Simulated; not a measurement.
# V4Fe2O8, a composed functional: a self-consistent calculation at fixed positions

Program: an electronic-structure code (development build), plane waves with its own PAW datasets. The cell is a crystal's, with a point defect. It was generated, and needn't be a real material.

## Input

Lengths are in Å, energies in eV and positions fractional. Keys for the starting density, mixing and convergence are left out.

```yaml
crystal:
  lattice:
    - [0.076553, 3.990631, 4.027781]
    - [4.262018, 0.012613, 4.091721]
    - [4.25898, 4.051534, 0.01565]
  atoms:
    - { symbol: V, position: [0.001285, 0.009009, 0.010185] }
    - { symbol: Fe, position: [0.244521, 0.256153, 0.245146] }
    - { symbol: V, position: [0.628414, 0.626485, 0.612806] }
    - { symbol: Fe, position: [0.150789, 0.592175, 0.632573] }
    - { symbol: V, position: [0.642185, 0.612944, 0.135928] }
    - { symbol: V, position: [0.622098, 0.122745, 0.639918] }
    - { symbol: O, position: [0.376693, 0.415044, 0.374918] }
    - { symbol: O, position: [0.42587, 0.87763, 0.837256] }
    - { symbol: O, position: [0.392175, 0.410841, 0.839538] }
    - { symbol: O, position: [0.861894, 0.417574, 0.868097] }
    - { symbol: O, position: [0.825021, 0.418195, 0.394873] }
    - { symbol: O, position: [0.892804, 0.847956, 0.843589] }
    - { symbol: O, position: [0.395061, 0.84689, 0.358329] }
    - { symbol: O, position: [0.857822, 0.860995, 0.430111] }
kpoints:
  mp_grid: { grid: [4, 4, 4], shift: [0.0, 0.0, 0.5] }
magnetization:
  spin_polarized: false
scf:
  occupations: { method: fermi_dirac }
  lower_state_search: "off"
hamiltonian:
  pseudopotentials: { kind: paw }
  xc: { exchange: r2scan, correlation: pbe }
basis:
  ecutwfc: 500
```

## Result

- Free energy: -25189.8014 eV per cell, -1799.2715 eV per atom (its zero depends on the PAW datasets)
- Energy extrapolated to zero smearing: -25189.5248 eV per cell
- Valence electrons: 132
- k-points at the start of the run: 32
- Spin: not polarised

Electrons near each atom are the smooth valence density's integral over a sphere (radii in Å: V 1.40, Fe 1.40, O 0.95). The spheres may overlap, only waves up to 11 Å⁻¹ are summed, and the values aren't ionic charges.

| Atom | Electrons |
|---|---|
| V 1 | 12.41 |
| Fe 2 | 15.99 |
| V 3 | 13.79 |
| Fe 4 | 17.11 |
| V 5 | 13.60 |
| V 6 | 13.28 |
| O 7 | 5.85 |
| O 8 | 5.89 |
| O 9 | 5.90 |
| O 10 | 5.88 |
| O 11 | 5.96 |
| O 12 | 5.82 |
| O 13 | 5.82 |
| O 14 | 5.85 |

Long-wave Fourier components of the smooth valence density, as the integral over the cell of the density times exp(-iG·r), in electrons:

| h k l | d, Å | Re | Im |
|---|---|---|---|
| 1 1 1 | 4.764 | -12.0 | -6.45 |
| 0 1 0 | 4.747 | -14.4 | 6.01 |
| 0 0 1 | 4.744 | -10.1 | 6.78 |
| 1 0 0 | 4.650 | -6.01 | 1.67 |
| 0 1 1 | 4.221 | -0.58 | -4.66 |
| 1 1 0 | 4.051 | -5.20 | 2.51 |
| 1 0 1 | 4.014 | 0.03 | 1.46 |
| 1 2 1 | 2.952 | 23.2 | -2.67 |
| 1 1 2 | 2.935 | 23.3 | -1.12 |
| 1 0 -1 | 2.895 | 17.6 | -0.10 |
| 1 -1 0 | 2.883 | 17.7 | 2.76 |
| 0 1 -1 | 2.869 | 22.7 | -2.55 |
| 2 1 1 | 2.834 | 16.3 | -0.70 |
| 1 2 2 | 2.547 | 12.7 | -20.0 |

This state isn't known to be the ground state. Spin polarisation was switched off, and a magnetic state may lie much lower.
